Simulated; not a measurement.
# AsO2H2, HSE06: a self-consistent calculation at fixed positions

Program: an electronic-structure code (development build), plane waves with its own PAW datasets. The system is an isolated atom, molecule or cluster in a periodic box.

## Input

Lengths are in Å, energies in eV and positions fractional. Keys for the starting density, mixing and convergence are left out.

```yaml
crystal:
  lattice:
    - [13.404986, 0.0, 0.0]
    - [0.0, 13.404986, 0.0]
    - [0.0, 0.0, 13.404986]
  atoms:
    - { symbol: As, position: [0.5, 0.5, 0.5] }
    - { symbol: O, position: [0.615534396, 0.5, 0.580149737] }
    - { symbol: H, position: [0.603246008, 0.5, 0.651522232] }
    - { symbol: O, position: [0.384465604, 0.5, 0.580149737] }
    - { symbol: H, position: [0.396753992, 0.5, 0.651522232] }
kpoints:
  mp_grid: { grid: [1, 1, 1], shift: [0, 0, 0] }
magnetization:
  spin_polarized: false
scf:
  occupations: { method: fermi_dirac }
hamiltonian:
  pseudopotentials: { kind: paw }
  xc: hse06
total_charge: 1
basis:
  ecutwfc: 420
```

## Result

- Free energy: -6014.9017 eV per cell, -1202.9803 eV per atom (its zero depends on the PAW datasets)
- Valence electrons: 28
- k-points at the start of the run: 1
- Spin: not polarised

Electrons near each atom are the smooth valence density's integral over a sphere (radii in Å: As 1.40, O 0.95, H 0.66). The spheres may overlap, only waves up to 11 Å⁻¹ are summed, and the values aren't ionic charges.

| Atom | Electrons |
|---|---|
| As 1 | 13.86 |
| O 2 | 5.76 |
| H 3 | 1.02 |
| O 4 | 5.76 |
| H 5 | 1.02 |

Long-wave Fourier components of the smooth valence density, as its integral over the cell times exp(-iG·r), in electrons:

| h k l | d, Å | Re | Im |
|---|---|---|---|
| 0 0 1 | 13.405 | -25.4 | 7.06 |
| 0 1 0 | 13.405 | -27.5 | 0.00 |
| 1 0 0 | 13.405 | -24.1 | 0.00 |
| 0 1 1 | 9.479 | 24.9 | -6.92 |
| 0 1 -1 | 9.479 | 24.9 | 6.92 |
| 1 0 1 | 9.479 | 22.0 | -5.24 |
| 1 0 -1 | 9.479 | 22.0 | 5.24 |
| 1 1 0 | 9.479 | 23.6 | 0.00 |
| 1 -1 0 | 9.479 | 23.6 | 0.00 |
| 1 1 1 | 7.739 | -21.6 | 5.14 |
| 1 1 -1 | 7.739 | -21.6 | -5.14 |
| 1 -1 1 | 7.739 | -21.6 | 5.14 |
| 1 -1 -1 | 7.739 | -21.6 | -5.14 |
| 0 0 2 | 6.702 | 18.9 | -11.2 |

This state isn't known to be the ground state.
